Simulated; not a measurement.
# Sr2Ag2As2, r2SCAN: a self-consistent calculation at fixed positions

Program: an electronic-structure code (development build), plane waves with its own PAW datasets. The cell is strained, with displaced atoms. It was generated, and needn't be a real material.

## Input

Lengths are in Å, energies in eV and positions fractional. Keys for the starting density, mixing and convergence are left out.

```yaml
crystal:
  lattice:
    - [4.513828, 0.046398, 0.089109]
    - [-2.216732, 3.906947, -0.084201]
    - [0.163128, -0.083806, 8.4096]
  atoms:
    - { symbol: Sr, position: [0.95605, 0.0015, 0.013237] }
    - { symbol: Sr, position: [0.952138, 0.993571, 0.521585] }
    - { symbol: Ag, position: [0.314548, 0.607928, 0.770262] }
    - { symbol: Ag, position: [0.72575, 0.41324, 0.317513] }
    - { symbol: As, position: [0.356426, 0.67237, 0.215048] }
    - { symbol: As, position: [0.695389, 0.370026, 0.755872] }
kpoints:
  mp_grid: { grid: [5, 5, 2], shift: [0.0, 0.5, 0.5] }
magnetization:
  spin_polarized: false
scf:
  occupations: { method: gaussian, width: 0.0327 }
  lower_state_search: "off"
hamiltonian:
  pseudopotentials: { kind: paw }
  xc: r2scan
basis:
  ecutwfc: 500
```

## Result

- Free energy: -32051.7329 eV per cell, -5341.9555 eV per atom (its zero depends on the PAW datasets)
- Energy extrapolated to zero smearing: -32051.7329 eV per cell
- Valence electrons: 88
- k-points at the start of the run: 25
- Spin: not polarised

Electrons near each atom are the smooth valence density's integral over a sphere (radii in Å: Sr 1.40, Ag 1.40, As 1.40). The spheres may overlap, only waves up to 11 Å⁻¹ are summed, and the values aren't ionic charges.

| Atom | Electrons |
|---|---|
| Sr 1 | 8.05 |
| Sr 2 | 8.06 |
| Ag 3 | 18.25 |
| Ag 4 | 18.13 |
| As 5 | 14.12 |
| As 6 | 14.26 |

Long-wave Fourier components of the smooth valence density, as the integral over the cell of the density times exp(-iG·r), in electrons:

| h k l | d, Å | Re | Im |
|---|---|---|---|
| 0 0 1 | 8.403 | -1.42 | 2.19 |
| 0 0 2 | 4.202 | -35.6 | 8.25 |
| 1 0 0 | 3.948 | -7.83 | 6.38 |
| 0 1 0 | 3.929 | -25.8 | 3.62 |
| 1 -1 0 | 3.877 | -8.19 | 4.10 |
| 1 0 1 | 3.607 | 4.83 | -9.41 |
| 0 1 -1 | 3.588 | -0.23 | 7.92 |
| 1 -1 1 | 3.581 | -4.77 | 9.89 |
| 1 0 -1 | 3.541 | -7.67 | -8.77 |
| 0 1 1 | 3.531 | 4.62 | 3.54 |
| 1 -1 -1 | 3.463 | 5.86 | 8.29 |
| 1 -1 2 | 2.914 | 33.5 | -5.92 |
| 1 0 2 | 2.913 | 13.4 | 1.03 |
| 0 1 -2 | 2.900 | 28.6 | 6.94 |

This state isn't known to be the ground state.
